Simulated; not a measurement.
# Hf2Si2Se2, r2SCAN: a self-consistent calculation at fixed positions

Program: an electronic-structure code (development build), plane waves with its own PAW datasets. The cell is strained, with displaced atoms. It was generated, and needn't be a real material.

## Input

Lengths are in Å, energies in eV and positions fractional. Keys for the starting density, mixing and convergence are left out.

```yaml
crystal:
  lattice:
    - [3.607314, 0.000269, 0.000153]
    - [0.000269, 3.606807, 5.2e-05]
    - [0.000351, 0.000118, 8.26686]
  atoms:
    - { symbol: Hf, position: [0.989786, 0.495615, 0.255602] }
    - { symbol: Hf, position: [0.508894, 0.985023, 0.749491] }
    - { symbol: Si, position: [0.025109, 0.01971, 0.009309] }
    - { symbol: Si, position: [0.470295, 0.519532, 0.00046] }
    - { symbol: Se, position: [0.983018, 0.486783, 0.616668] }
    - { symbol: Se, position: [0.511033, 0.990153, 0.388092] }
kpoints:
  mp_grid: { grid: [5, 5, 2], shift: [0.5, 0.5, 0.5] }
magnetization:
  spin_polarized: false
scf:
  occupations: { method: cold, width: 0.0106 }
  lower_state_search: "off"
hamiltonian:
  pseudopotentials: { kind: paw }
  xc: r2scan
basis:
  ecutwfc: 500
```

## Result

- Free energy: -43706.7480 eV per cell, -7284.4580 eV per atom (its zero depends on the PAW datasets)
- Energy extrapolated to zero smearing: -43706.7480 eV per cell
- Valence electrons: 92
- k-points at the start of the run: 25
- Spin: not polarised

Electrons near each atom are the smooth valence density's integral over a sphere (radii in Å: Hf 1.40, Si 1.40, Se 1.40). The spheres may overlap, only waves up to 11 Å⁻¹ are summed, and the values aren't ionic charges.

| Atom | Electrons |
|---|---|
| Hf 1 | 24.00 |
| Hf 2 | 23.98 |
| Si 3 | 3.68 |
| Si 4 | 3.68 |
| Se 5 | 15.26 |
| Se 6 | 15.26 |

Long-wave Fourier components of the smooth valence density, as its integral over the cell times exp(-iG·r), in electrons:

| h k l | d, Å | Re | Im |
|---|---|---|---|
| 0 0 1 | 8.267 | -16.8 | 0.14 |
| 0 0 2 | 4.133 | -33.5 | 0.96 |
| 1 0 0 | 3.607 | -0.03 | 3.88 |
| 0 1 0 | 3.607 | -0.07 | 1.03 |
| 1 0 1 | 3.306 | -0.50 | -23.8 |
| 1 0 -1 | 3.306 | -0.15 | 19.6 |
| 0 1 1 | 3.306 | -0.81 | 21.7 |
| 0 1 -1 | 3.306 | 1.49 | -21.3 |
| 0 0 3 | 2.756 | 14.6 | -0.73 |
| 1 0 2 | 2.718 | -0.27 | -21.1 |
| 1 0 -2 | 2.718 | -0.87 | 17.1 |
| 0 1 2 | 2.718 | -0.83 | 17.9 |
| 0 1 -2 | 2.718 | 2.11 | -20.0 |
| 1 1 0 | 2.551 | -48.8 | -3.90 |

This state isn't known to be the ground state.
